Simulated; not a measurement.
# CsTa3O10Ca2, a composed functional: a self-consistent calculation at fixed positions

Program: an electronic-structure code (development build), plane waves with its own PAW datasets. The cell is strained, with displaced atoms. It was generated, and needn't be a real material.

## Input

Lengths are in Å, energies in eV and positions fractional. Keys for the starting density, mixing and convergence are left out.

```yaml
crystal:
  lattice:
    - [3.96208127, 0.01375307, 0.00685443]
    - [0.01375307, 3.88044211, -0.02084501]
    - [0.02704575, -0.08224878, 14.55106926]
  atoms:
    - { symbol: Cs, position: [0.50060095, 0.50549682, 0.5008256] }
    - { symbol: Ta, position: [0.00875847, 0.00237849, 0.00076949] }
    - { symbol: Ta, position: [0.99580113, 0.00280471, 0.2797514] }
    - { symbol: Ta, position: [0.98579446, 0.99849159, 0.72195195] }
    - { symbol: O, position: [0.99844226, 0.50278658, 0.25374167] }
    - { symbol: O, position: [0.49923549, 0.99363096, 0.25470996] }
    - { symbol: O, position: [0.99439395, 0.50308138, 0.74258331] }
    - { symbol: O, position: [0.49119113, 0.01034668, 0.74538643] }
    - { symbol: O, position: [0.00237423, 0.0041198, 0.12587231] }
    - { symbol: O, position: [0.00104955, 0.99446461, 0.87618928] }
    - { symbol: O, position: [0.00811916, 4.226e-05, 0.38882032] }
    - { symbol: O, position: [0.99452563, 0.00278239, 0.60622693] }
    - { symbol: Ca, position: [0.49002607, 0.5045755, 0.14287511] }
    - { symbol: Ca, position: [0.49259495, 0.49145035, 0.85508629] }
    - { symbol: O, position: [0.9944021, 0.49395545, 0.00050684] }
    - { symbol: O, position: [0.5057663, 0.99600001, 0.998639] }
kpoints:
  mp_grid: { grid: [5, 5, 2], shift: [0.0, 0.5, 0.0] }
magnetization:
  spin_polarized: false
scf:
  occupations: { method: cold, width: 0.1426 }
  lower_state_search: "off"
hamiltonian:
  pseudopotentials: { kind: paw }
  xc: { exchange: { rpw86: 0.61, slater: 0.39 }, correlation: lyp }
basis:
  ecutwfc: 420
```

## Result

- Free energy: -44378.4875 eV per cell, -2773.6555 eV per atom (its zero depends on the PAW datasets)
- Energy extrapolated to zero smearing: -44378.4875 eV per cell
- Valence electrons: 128
- k-points at the start of the run: 26
- Spin: not polarised

Electrons near each atom are the smooth valence density's integral over a sphere (radii in Å: Cs 1.40, Ta 1.40, O 0.95, Ca 1.40). The spheres may overlap, only waves up to 11 Å⁻¹ are summed, and the values aren't ionic charges.

| Atom | Electrons |
|---|---|
| Cs 1 | 6.66 |
| Ta 2 | 12.74 |
| Ta 3 | 12.90 |
| Ta 4 | 12.50 |
| O 5 | 5.82 |
| O 6 | 5.79 |
| O 7 | 5.83 |
| O 8 | 5.79 |
| O 9 | 5.85 |
| O 10 | 5.86 |
| O 11 | 6.02 |
| O 12 | 5.85 |
| Ca 13 | 8.41 |
| Ca 14 | 8.41 |
| O 15 | 5.86 |
| O 16 | 5.81 |

Long-wave Fourier components of the smooth valence density, as its integral over the cell times exp(-iG·r), in electrons:

| h k l | d, Å | Re | Im |
|---|---|---|---|
| 0 0 1 | 14.550 | 21.7 | -0.10 |
| 0 0 2 | 7.275 | -15.8 | -0.16 |
| 0 0 3 | 4.850 | 10.2 | 0.11 |
| 1 0 0 | 3.962 | 27.5 | -0.14 |
| 0 1 0 | 3.880 | 27.3 | -0.26 |
| 1 0 1 | 3.826 | -0.14 | -1.10 |
| 1 0 -1 | 3.819 | 1.39 | -0.36 |
| 0 1 -1 | 3.760 | 0.09 | -0.11 |
| 0 1 1 | 3.739 | 1.23 | -0.53 |
| 0 0 4 | 3.638 | 22.7 | -0.55 |
| 1 0 2 | 3.485 | -4.88 | -0.77 |
| 1 0 -2 | 3.474 | -5.70 | -0.49 |
| 0 1 -2 | 3.439 | -5.37 | -0.60 |
| 0 1 2 | 3.408 | -4.99 | 0.55 |

This state isn't known to be the ground state.
